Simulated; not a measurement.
# Bi2O4Br2Sr2, a composed functional: a self-consistent calculation at fixed positions

Program: an electronic-structure code (development build), plane waves with its own PAW datasets. The cell matches entry 1533333 of the Crystallography Open Database, at 0.990 times its volume per atom.

## Input

Lengths are in Å, energies in eV and positions fractional. Keys for the starting density, mixing and convergence are left out.

```yaml
crystal:
  lattice:
    - [5.748434, 0.0, 0.0]
    - [2.874217, -6.390992, 0.0]
    - [0.0, 0.0, -5.627238]
  atoms:
    - { symbol: Bi, position: [0.0796, 0.8408, 0.75] }
    - { symbol: Bi, position: [0.9204, 0.1592, 0.25] }
    - { symbol: O, position: [0.247, 0.0, 0.0] }
    - { symbol: O, position: [0.753, 0.0, 0.5] }
    - { symbol: O, position: [0.753, 0.0, 0.0] }
    - { symbol: O, position: [0.247, 0.0, 0.5] }
    - { symbol: Br, position: [0.7456, 0.5088, 0.75] }
    - { symbol: Br, position: [0.2544, 0.4912, 0.25] }
    - { symbol: Sr, position: [0.3943, 0.2114, 0.75] }
    - { symbol: Sr, position: [0.6057, 0.7886, 0.25] }
kpoints:
  mp_grid: { grid: [4, 3, 3], shift: [0.5, 0.5, 0.0] }
magnetization:
  spin_polarized: false
scf:
  occupations: { method: fermi_dirac, width: 0.0231 }
  lower_state_search: "off"
hamiltonian:
  pseudopotentials: { kind: paw }
  xc: { exchange: r2scan, correlation: pbesol }
basis:
  ecutwfc: 500
```

## Result

- Free energy: -39864.7153 eV per cell, -3986.4715 eV per atom (its zero depends on the PAW datasets)
- Energy extrapolated to zero smearing: -39864.7153 eV per cell
- Valence electrons: 88
- k-points at the start of the run: 12
- Spin: not polarised

Electrons near each atom are the smooth valence density's integral over a sphere (radii in Å: Bi 1.40, O 0.95, Br 1.40, Sr 1.40). The spheres may overlap, only waves up to 11 Å⁻¹ are summed, and the values aren't ionic charges.

| Atom | Electrons |
|---|---|
| Bi 1 | 12.71 |
| Bi 2 | 12.71 |
| O 3 | 5.72 |
| O 4 | 5.72 |
| O 5 | 5.72 |
| O 6 | 5.72 |
| Br 7 | 6.15 |
| Br 8 | 6.15 |
| Sr 9 | 8.10 |
| Sr 10 | 8.10 |

Long-wave Fourier components of the smooth valence density, as the integral over the cell of the density times exp(-iG·r), in electrons:

| h k l | d, Å | Re | Im |
|---|---|---|---|
| 0 1 0 | 6.391 | 28.8 | 0.00 |
| 1 0 0 | 5.243 | 8.88 | 0.00 |
| 1 1 0 | 5.243 | 8.88 | 0.00 |
| 0 1 1 | 4.223 | -5.51 | 0.00 |
| 0 1 -1 | 4.223 | 5.51 | 0.00 |
| 1 0 1 | 3.836 | 8.34 | 0.00 |
| 1 0 -1 | 3.836 | -8.34 | 0.00 |
| 1 1 1 | 3.836 | -8.34 | 0.00 |
| 1 1 -1 | 3.836 | 8.34 | 0.00 |
| 1 2 0 | 3.423 | 6.33 | 0.00 |
| 1 -1 0 | 3.423 | 6.33 | 0.00 |
| 0 2 0 | 3.196 | 9.44 | 0.00 |
| 1 2 1 | 2.924 | -29.1 | 0.00 |
| 1 2 -1 | 2.924 | 29.1 | 0.00 |

This state isn't known to be the ground state.
